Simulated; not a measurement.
# Cd2Ru4O8, r2SCAN: a self-consistent calculation at fixed positions

Program: an electronic-structure code (development build), plane waves with its own PAW datasets. The cell is a known structure type with other elements put in, then strained and with its atoms displaced. It was generated, and needn't be a real material.

## Input

Lengths are in Å, energies in eV and positions fractional. Keys for the starting density, mixing and convergence are left out.

```yaml
crystal:
  lattice:
    - [0.020264, 4.398909, 4.417382]
    - [4.546809, -0.04092, 4.478566]
    - [4.475527, 4.388811, 0.030362]
  atoms:
    - { symbol: Cd, position: [0.004057, 0.986211, 0.007017] }
    - { symbol: Cd, position: [0.233979, 0.242201, 0.251971] }
    - { symbol: Ru, position: [0.614658, 0.62659, 0.63041] }
    - { symbol: Ru, position: [0.119757, 0.634995, 0.620871] }
    - { symbol: Ru, position: [0.63238, 0.632908, 0.115411] }
    - { symbol: Ru, position: [0.637916, 0.128718, 0.607025] }
    - { symbol: O, position: [0.402327, 0.39417, 0.371412] }
    - { symbol: O, position: [0.423925, 0.846769, 0.875274] }
    - { symbol: O, position: [0.407688, 0.390906, 0.813901] }
    - { symbol: O, position: [0.865253, 0.41835, 0.848285] }
    - { symbol: O, position: [0.805843, 0.388809, 0.415705] }
    - { symbol: O, position: [0.849177, 0.870858, 0.852485] }
    - { symbol: O, position: [0.389506, 0.835736, 0.402535] }
    - { symbol: O, position: [0.873612, 0.845628, 0.427784] }
kpoints:
  mp_grid: { grid: [4, 4, 4], shift: [0.0, 0.5, 0.5] }
magnetization:
  spin_polarized: false
scf:
  occupations: { method: gaussian, width: 0.2152 }
  lower_state_search: "off"
hamiltonian:
  pseudopotentials: { kind: paw }
  xc: r2scan
basis:
  ecutwfc: 500
```

## Result

- Free energy: -44639.4141 eV per cell, -3188.5296 eV per atom (its zero depends on the PAW datasets)
- Energy extrapolated to zero smearing: -44639.2040 eV per cell
- Valence electrons: 152
- k-points at the start of the run: 32
- Spin: not polarised

Electrons near each atom are the smooth valence density's integral over a sphere (radii in Å: Cd 1.40, Ru 1.40, O 0.95). The spheres may overlap, only waves up to 11 Å⁻¹ are summed, and the values aren't ionic charges.

| Atom | Electrons |
|---|---|
| Cd 1 | 18.77 |
| Cd 2 | 18.73 |
| Ru 3 | 15.45 |
| Ru 4 | 15.31 |
| Ru 5 | 15.30 |
| Ru 6 | 15.39 |
| O 7 | 5.66 |
| O 8 | 5.72 |
| O 9 | 5.71 |
| O 10 | 5.68 |
| O 11 | 5.76 |
| O 12 | 5.73 |
| O 13 | 5.72 |
| O 14 | 5.75 |

Long-wave Fourier components of the smooth valence density, as its integral over the cell times exp(-iG·r), in electrons:

| h k l | d, Å | Re | Im |
|---|---|---|---|
| 0 1 0 | 5.204 | -4.54 | 8.54 |
| 1 1 1 | 5.140 | -8.35 | -5.03 |
| 1 0 0 | 5.109 | -4.44 | 7.35 |
| 0 0 1 | 5.095 | -7.47 | 5.75 |
| 0 1 1 | 4.500 | -1.21 | -0.10 |
| 1 1 0 | 4.432 | 3.24 | -1.51 |
| 1 0 1 | 4.414 | -2.11 | -2.46 |
| 1 2 1 | 3.191 | 28.5 | 3.42 |
| 1 -1 0 | 3.169 | 29.2 | -1.47 |
| 0 1 -1 | 3.138 | 29.3 | 4.82 |
| 1 1 2 | 3.134 | 28.8 | 0.05 |
| 1 0 -1 | 3.126 | 29.4 | 0.43 |
| 2 1 1 | 3.117 | 29.0 | -1.69 |
| 0 2 1 | 2.731 | 22.3 | 24.4 |

This state isn't known to be the ground state.
